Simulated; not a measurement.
# Zr2Te2Ge2, a composed functional: a self-consistent calculation at fixed positions

Program: an electronic-structure code (development build), plane waves with its own PAW datasets. The cell is strained, with displaced atoms. It was generated, and needn't be a real material.

## Input

Lengths are in Å, energies in eV and positions fractional. Keys for the starting density, mixing and convergence are left out.

```yaml
crystal:
  lattice:
    - [3.905625, -0.091005, 0.018956]
    - [-0.091005, 3.841606, 0.076557]
    - [0.042564, 0.171903, 8.843097]
  atoms:
    - { symbol: Zr, position: [0.979786, 0.525801, 0.241184] }
    - { symbol: Zr, position: [0.481183, 0.99879, 0.755] }
    - { symbol: Te, position: [0.030219, 0.527671, 0.629601] }
    - { symbol: Te, position: [0.497465, 0.958676, 0.371007] }
    - { symbol: Ge, position: [0.061796, 0.975182, 0.982731] }
    - { symbol: Ge, position: [0.500759, 0.465894, 0.017556] }
kpoints:
  mp_grid: { grid: [3, 3, 1], shift: [0, 0, 0] }
magnetization:
  spin_polarized: false
scf:
  occupations: { method: gaussian, width: 0.1118 }
hamiltonian:
  pseudopotentials: { kind: paw }
  xc: { exchange: pbe, correlation: pbe, exx: { coeff: 0.247 } }
basis:
  ecutwfc: 420
```

## Result

The hybrid ran on the mesh above. Its free energy and density were then corrected to a 5×5×2 mesh, by adding the change that a PBE run showed between the two meshes.

- Free energy: -30934.5973 eV per cell, -5155.7662 eV per atom (its zero depends on the PAW datasets)
- Valence electrons: 84
- k-points at the start of the run: 5
- Spin: not polarised

Electrons near each atom are the smooth valence density's integral over a sphere (radii in Å: Zr 1.40, Te 1.40, Ge 1.40). The spheres may overlap, only waves up to 11 Å⁻¹ are summed, and the values aren't ionic charges.

| Atom | Electrons |
|---|---|
| Zr 1 | 9.97 |
| Zr 2 | 10.01 |
| Te 3 | 14.27 |
| Te 4 | 14.28 |
| Ge 5 | 13.09 |
| Ge 6 | 13.04 |

Long-wave Fourier components of the smooth valence density, as its integral over the cell times exp(-iG·r), in electrons:

| h k l | d, Å | Re | Im |
|---|---|---|---|
| 0 0 1 | 8.838 | 6.93 | 0.03 |
| 0 0 2 | 4.419 | 4.69 | -0.43 |
| 1 0 0 | 3.902 | -1.02 | -6.42 |
| 0 1 0 | 3.836 | 0.01 | 5.54 |
| 1 0 1 | 3.584 | 3.15 | 1.41 |
| 0 1 1 | 3.571 | 1.39 | -2.79 |
| 1 0 -1 | 3.555 | -4.02 | -6.27 |
| 0 1 -1 | 3.469 | -1.24 | -4.44 |
| 0 1 2 | 2.955 | -1.36 | 21.5 |
| 0 0 3 | 2.946 | 30.5 | -0.20 |
| 1 0 2 | 2.941 | -1.37 | -18.8 |
| 1 0 -2 | 2.909 | -0.05 | 11.8 |
| 0 1 -2 | 2.841 | 1.47 | -24.1 |
| 1 -1 0 | 2.803 | -10.9 | -6.79 |

This state isn't known to be the ground state.
